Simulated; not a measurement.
# AlF3, a composed functional: a self-consistent calculation at fixed positions

Program: an electronic-structure code (development build), plane waves with its own PAW datasets. The system is an isolated atom, molecule or cluster in a periodic box.

## Input

Lengths are in Å, energies in eV and positions fractional. Keys for the starting density, mixing and convergence are left out.

```yaml
crystal:
  lattice:
    - [13.937057, 0.0, 0.0]
    - [0.0, 12.480122, 0.0]
    - [0.0, 0.0, 13.825503]
  atoms:
    - { symbol: Al, position: [0.494802855, 0.537054442, 0.480775692] }
    - { symbol: F, position: [0.586855783, 0.538625137, 0.416477744] }
    - { symbol: F, position: [0.516573904, 0.476260122, 0.583522256] }
    - { symbol: F, position: [0.413144217, 0.461374863, 0.423852387] }
kpoints:
  mp_grid: { grid: [1, 1, 1], shift: [0.0, 0.0, 0.0] }
magnetization:
  spin_polarized: false
scf:
  occupations: { method: cold, width: 0.1997 }
  lower_state_search: "off"
hamiltonian:
  pseudopotentials: { kind: paw }
  xc: { exchange: pbe, correlation: pbe }
basis:
  ecutwfc: 420
```

## Result

- Free energy: -2964.7334 eV per cell, -741.1834 eV per atom (its zero depends on the PAW datasets)
- Energy extrapolated to zero smearing: -2964.7334 eV per cell
- Valence electrons: 24
- k-points at the start of the run: 1
- Spin: not polarised

Electrons near each atom are the smooth valence density's integral over a sphere (radii in Å: Al 1.40, F 0.96). The spheres may overlap, only waves up to 11 Å⁻¹ are summed, and the values aren't ionic charges.

| Atom | Electrons |
|---|---|
| Al 1 | 5.23 |
| F 2 | 6.78 |
| F 3 | 6.74 |
| F 4 | 6.73 |

Long-wave Fourier components of the smooth valence density, as its integral over the cell times exp(-iG·r), in electrons:

| h k l | d, Å | Re | Im |
|---|---|---|---|
| 1 0 0 | 13.937 | -21.4 | 0.71 |
| 0 0 1 | 13.825 | -20.7 | -3.57 |
| 0 1 0 | 12.480 | -23.0 | -0.77 |
| 1 0 1 | 9.815 | 18.3 | 1.99 |
| 1 0 -1 | 9.815 | 18.7 | -3.05 |
| 1 1 0 | 9.297 | 18.8 | 0.09 |
| 1 -1 0 | 9.297 | 22.2 | -1.46 |
| 0 1 1 | 9.264 | 20.5 | 4.01 |
| 0 1 -1 | 9.264 | 19.2 | -2.64 |
| 1 1 1 | 7.715 | -16.6 | -1.61 |
| 1 1 -1 | 7.715 | -15.9 | 1.26 |
| 1 -1 1 | 7.715 | -18.3 | -2.04 |
| 1 -1 -1 | 7.715 | -20.0 | 4.42 |
| 2 0 0 | 6.968 | 14.6 | -1.39 |

This state isn't known to be the ground state.
